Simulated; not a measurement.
# ClRe3, revPBE with spin-orbit coupling: a self-consistent calculation at fixed positions

Program: an electronic-structure code (development build), plane waves with its own PAW datasets. The cell is a known structure type with other elements put in, at an estimated volume. It was generated, and needn't be a real material.

## Input

Lengths are in Å, energies in eV and positions fractional. Keys for the starting density, mixing and convergence are left out.

```yaml
crystal:
  lattice:
    - [4.025501, 0.0, 0.0]
    - [0.0, 4.025501, 0.0]
    - [0.0, 0.0, 3.859501]
  atoms:
    - { symbol: Cl, position: [0.0, 0.0, 0.0] }
    - { symbol: Re, position: [0.5, 0.5, 0.0], spin: 2, spin_axis: [0.0, 0.0, 1.0] }
    - { symbol: Re, position: [0.0, 0.5, 0.5], spin: 2, spin_axis: [0.0, 0.0, 1.0] }
    - { symbol: Re, position: [0.5, 0.0, 0.5], spin: 2, spin_axis: [0.0, 0.0, 1.0] }
kpoints:
  mp_grid: { grid: [5, 5, 5], shift: [0.5, 0.5, 0.0] }
magnetization:
  noncollinear: true
  spin_orbit: true
scf:
  occupations: { method: fermi_dirac }
hamiltonian:
  pseudopotentials: { kind: paw_fr }
  xc: revpbe
basis:
  ecutwfc: 420
```

## Result

- Free energy: -33787.8727 eV per cell, -8446.9682 eV per atom (its zero depends on the PAW datasets)
- Energy extrapolated to zero smearing: -33787.7912 eV per cell
- Valence electrons: 52
- k-points at the start of the run: 18
- Spin: spinor wavefunctions, with every site's spin moment under 0.01 μB

Electrons near each atom are the smooth valence density's integral over a sphere (radii in Å: Cl 1.28, Re 1.40). The spheres may overlap, only waves up to 11 Å⁻¹ are summed, and the values aren't ionic charges.

| Atom | Electrons |
|---|---|
| Cl 1 | 6.31 |
| Re 2 | 13.66 |
| Re 3 | 13.64 |
| Re 4 | 13.64 |

Long-wave Fourier components of the smooth valence density, as its integral over the cell times exp(-iG·r), in electrons:

| h k l | d, Å | Re | Im |
|---|---|---|---|
| 0 1 0 | 4.026 | -5.99 | 0.00 |
| 1 0 0 | 4.026 | -5.99 | 0.00 |
| 0 0 1 | 3.860 | -5.85 | 0.00 |
| 1 1 0 | 2.846 | -4.57 | 0.00 |
| 1 -1 0 | 2.846 | -4.57 | 0.00 |
| 0 1 1 | 2.786 | -4.45 | 0.00 |
| 0 1 -1 | 2.786 | -4.45 | 0.00 |
| 1 0 1 | 2.786 | -4.45 | 0.00 |
| 1 0 -1 | 2.786 | -4.45 | 0.00 |
| 1 1 1 | 2.291 | 19.2 | 0.00 |
| 1 1 -1 | 2.291 | 19.2 | 0.00 |
| 1 -1 1 | 2.291 | 19.2 | 0.00 |
| 1 -1 -1 | 2.291 | 19.2 | 0.00 |
| 0 2 0 | 2.013 | 15.2 | 0.00 |

This state isn't known to be the ground state.
